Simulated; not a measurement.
# Na4O8Ga4, r2SCAN: a self-consistent calculation at fixed positions

Program: an electronic-structure code (development build), plane waves with its own PAW datasets. The cell is strained, with displaced atoms. It was generated, and needn't be a real material. It carries a charge of +1 e.

## Input

Lengths are in Å, energies in eV and positions fractional. Keys for the starting density, mixing and convergence are left out.

```yaml
crystal:
  lattice:
    - [5.483979, 0.027072, 0.006735]
    - [0.035482, 7.326461, 0.00252]
    - [0.00649, 0.001852, 5.242385]
  atoms:
    - { symbol: Na, position: [0.569449, 0.890158, 0.006846] }
    - { symbol: Na, position: [0.45025, 0.118816, 0.503094] }
    - { symbol: Na, position: [0.924895, 0.377271, 0.502391] }
    - { symbol: Na, position: [0.080071, 0.627615, 0.008674] }
    - { symbol: O, position: [0.393962, 0.155647, 0.073105] }
    - { symbol: O, position: [0.621627, 0.843688, 0.583368] }
    - { symbol: O, position: [0.11533, 0.664953, 0.567533] }
    - { symbol: O, position: [0.879361, 0.335475, 0.082981] }
    - { symbol: O, position: [0.956745, 0.910299, 0.147694] }
    - { symbol: O, position: [0.042979, 0.081594, 0.662082] }
    - { symbol: O, position: [0.534187, 0.413742, 0.650252] }
    - { symbol: O, position: [0.463962, 0.588813, 0.164726] }
    - { symbol: Ga, position: [0.056486, 0.123076, 0.992364] }
    - { symbol: Ga, position: [0.947088, 0.874897, 0.499196] }
    - { symbol: Ga, position: [0.423333, 0.630386, 0.497556] }
    - { symbol: Ga, position: [0.572484, 0.368826, 0.995295] }
kpoints:
  mp_grid: { grid: [4, 3, 4], shift: [0.0, 0.0, 0.0] }
magnetization:
  spin_polarized: false
scf:
  occupations: { method: cold, width: 0.1586 }
  lower_state_search: "off"
hamiltonian:
  pseudopotentials: { kind: paw }
  xc: r2scan
total_charge: 1
basis:
  ecutwfc: 500
```

## Result

- Free energy: -25679.3416 eV per cell, -1604.9588 eV per atom (its zero depends on the PAW datasets)
- Energy extrapolated to zero smearing: -25679.3628 eV per cell
- Valence electrons: 135
- k-points at the start of the run: 26
- Spin: not polarised

Electrons near each atom are the smooth valence density's integral over a sphere (radii in Å: Na 1.40, O 0.95, Ga 1.40). The spheres may overlap, only waves up to 11 Å⁻¹ are summed, and the values aren't ionic charges.

| Atom | Electrons |
|---|---|
| Na 1 | 8.48 |
| Na 2 | 8.42 |
| Na 3 | 8.41 |
| Na 4 | 8.40 |
| O 5 | 5.69 |
| O 6 | 5.69 |
| O 7 | 5.81 |
| O 8 | 5.77 |
| O 9 | 5.73 |
| O 10 | 5.78 |
| O 11 | 5.71 |
| O 12 | 5.72 |
| Ga 13 | 13.30 |
| Ga 14 | 13.36 |
| Ga 15 | 13.45 |
| Ga 16 | 13.25 |

Long-wave Fourier components of the smooth valence density, as the integral over the cell of the density times exp(-iG·r), in electrons:

| h k l | d, Å | Re | Im |
|---|---|---|---|
| 0 1 0 | 7.326 | 2.10 | 0.25 |
| 1 0 0 | 5.484 | 0.06 | 0.71 |
| 0 0 1 | 5.242 | -0.12 | -0.03 |
| 1 1 0 | 4.411 | 19.6 | 2.38 |
| 1 -1 0 | 4.370 | 12.5 | -0.45 |
| 0 1 1 | 4.265 | 3.65 | -17.9 |
| 0 1 -1 | 4.262 | -0.78 | -20.4 |
| 1 0 1 | 3.794 | 0.40 | 1.69 |
| 1 0 -1 | 3.785 | -0.22 | 1.05 |
| 0 2 0 | 3.663 | 1.39 | 0.05 |
| 1 1 1 | 3.379 | 0.35 | -5.70 |
| 1 1 -1 | 3.371 | -1.08 | -6.00 |
| 1 -1 1 | 3.359 | 1.26 | -3.94 |
| 1 -1 -1 | 3.354 | -0.28 | -7.22 |

This state isn't known to be the ground state.
